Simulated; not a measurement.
# H2N4In2, a composed functional: a self-consistent calculation at fixed positions

Program: an electronic-structure code (development build), plane waves with its own PAW datasets. The cell is a known structure type with other elements put in, then strained and with its atoms displaced. It was generated, and needn't be a real material.

## Input

Lengths are in Å, energies in eV and positions fractional. Keys for the starting density, mixing and convergence are left out.

```yaml
crystal:
  lattice:
    - [5.263134, 0.067805, 0.138217]
    - [0.058781, 4.559701, 0.063947]
    - [0.085926, 0.045857, 3.24016]
  atoms:
    - { symbol: H, position: [0.518896, 0.213012, 0.975086] }
    - { symbol: H, position: [0.016887, 0.785846, 0.501613] }
    - { symbol: "N", position: [0.641023, 0.014111, 0.023865] }
    - { symbol: "N", position: [0.139703, 0.993985, 0.499228] }
    - { symbol: "N", position: [0.350575, 0.485911, 0.983194] }
    - { symbol: "N", position: [0.856259, 0.531553, 0.493388] }
    - { symbol: In, position: [0.000733, 0.274854, 0.997911] }
    - { symbol: In, position: [0.506464, 0.724798, 0.480175] }
kpoints:
  mp_grid: { grid: [2, 3, 4], shift: [0, 0, 0] }
magnetization:
  spin_polarized: false
scf:
  occupations: { method: fermi_dirac }
hamiltonian:
  pseudopotentials: { kind: paw }
  xc:
    exchange: pbe
    correlation: pbe
    exx: { coeff: 0.463, omega: 0.28 }
basis:
  ecutwfc: 420
```

## Result

The hybrid ran on the mesh above. Its free energy and density were then corrected to a 4×4×6 mesh, by adding the change that a PBE run showed between the two meshes.

- Free energy: -12766.0152 eV per cell, -1595.7519 eV per atom (its zero depends on the PAW datasets)
- Valence electrons: 48
- k-points at the start of the run: 14
- Spin: not polarised

Electrons near each atom are the smooth valence density's integral over a sphere (radii in Å: H 0.66, N 1.02, In 1.40). The spheres may overlap, only waves up to 11 Å⁻¹ are summed, and the values aren't ionic charges.

| Atom | Electrons |
|---|---|
| H 1 | 0.85 |
| H 2 | 0.81 |
| N 3 | 4.89 |
| N 4 | 4.85 |
| N 5 | 4.73 |
| N 6 | 4.86 |
| In 7 | 11.93 |
| In 8 | 12.02 |

Long-wave Fourier components of the smooth valence density, as its integral over the cell times exp(-iG·r), in electrons:

| h k l | d, Å | Re | Im |
|---|---|---|---|
| 1 0 0 | 5.256 | 0.20 | 0.38 |
| 0 1 0 | 4.557 | -2.62 | 0.21 |
| 1 1 0 | 3.486 | -0.84 | -14.5 |
| 1 -1 0 | 3.402 | 0.66 | 14.3 |
| 0 0 1 | 3.236 | -0.16 | -1.13 |
| 1 0 1 | 2.822 | 6.05 | 0.57 |
| 1 0 -1 | 2.693 | 4.33 | -1.18 |
| 0 1 1 | 2.673 | 1.03 | -16.1 |
| 2 0 0 | 2.628 | 11.5 | -1.01 |
| 0 1 -1 | 2.605 | -0.88 | -14.7 |
| 1 1 1 | 2.440 | -2.51 | 8.57 |
| 1 -1 1 | 2.361 | -2.06 | 8.74 |
| 1 -1 -1 | 2.329 | -3.43 | 8.00 |
| 1 1 -1 | 2.309 | -1.00 | 7.46 |

This state isn't known to be the ground state.
